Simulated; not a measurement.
# Au3Y3In3, PBE: a self-consistent calculation at fixed positions

Program: an electronic-structure code (development build), plane waves with its own PAW datasets. The cell is a slab in vacuum. It was generated, and needn't be a real material.

## Input

Lengths are in Å, energies in eV and positions fractional. Keys for the starting density, mixing and convergence are left out.

```yaml
crystal:
  lattice:
    - [4.018018, 0.0, 0.0]
    - [0.276149, 7.901945, 0.0]
    - [0.0, 0.0, 16.559402]
  atoms:
    - { symbol: Au, position: [0.960143, 0.416781, 0.101471] }
    - { symbol: Au, position: [0.960662, 0.914407, 0.235678] }
    - { symbol: "Y", position: [0.467542, 0.723654, 0.126349] }
    - { symbol: "Y", position: [0.415546, 0.865167, 0.350214] }
    - { symbol: "Y", position: [0.438671, 0.196058, 0.187504] }
    - { symbol: Au, position: [0.47249, 0.417927, 0.354876] }
    - { symbol: In, position: [0.927857, 0.54392, 0.278127] }
    - { symbol: In, position: [0.926175, 0.211548, 0.361861] }
    - { symbol: In, position: [0.979193, 0.014914, 0.058415] }
kpoints:
  mp_grid: { grid: [5, 3, 1], shift: [0.5, 0.0, 0.0] }
magnetization:
  spin_polarized: false
scf:
  occupations: { method: fermi_dirac }
  lower_state_search: "off"
hamiltonian:
  pseudopotentials: { kind: paw }
  xc: pbe
basis:
  ecutwfc: 420
```

## Result

- Free energy: -67788.8100 eV per cell, -7532.0900 eV per atom (its zero depends on the PAW datasets)
- Energy extrapolated to zero smearing: -67788.6965 eV per cell
- Valence electrons: 129
- k-points at the start of the run: 8
- Spin: not polarised

Electrons near each atom are the smooth valence density's integral over a sphere (radii in Å: Au 1.40, Y 1.40, In 1.40). The spheres may overlap, only waves up to 11 Å⁻¹ are summed, and the values aren't ionic charges.

| Atom | Electrons |
|---|---|
| Au 1 | 17.77 |
| Au 2 | 17.98 |
| Y 3 | 8.74 |
| Y 4 | 8.85 |
| Y 5 | 8.79 |
| Au 6 | 18.08 |
| In 7 | 11.64 |
| In 8 | 11.64 |
| In 9 | 11.40 |

Long-wave Fourier components of the smooth valence density, as its integral over the cell times exp(-iG·r), in electrons:

| h k l | d, Å | Re | Im |
|---|---|---|---|
| 0 0 1 | 16.559 | 12.0 | -97.3 |
| 0 0 2 | 8.280 | -31.1 | -2.41 |
| 0 1 0 | 7.902 | -4.32 | -10.4 |
| 0 1 1 | 7.132 | 1.15 | 7.79 |
| 0 1 -1 | 7.132 | 10.9 | -0.13 |
| 0 1 2 | 5.716 | 6.06 | -13.5 |
| 0 1 -2 | 5.716 | -7.74 | -0.74 |
| 0 0 3 | 5.520 | 18.9 | -17.0 |
| 0 1 3 | 4.525 | -22.5 | 5.01 |
| 0 1 -3 | 4.525 | 10.2 | -19.4 |
| 0 0 4 | 4.140 | -24.8 | -25.7 |
| 1 0 0 | 4.016 | 20.9 | 6.67 |
| 0 2 0 | 3.951 | 17.6 | 26.4 |
| 1 0 1 | 3.902 | 24.0 | -11.0 |

This state isn't known to be the ground state.
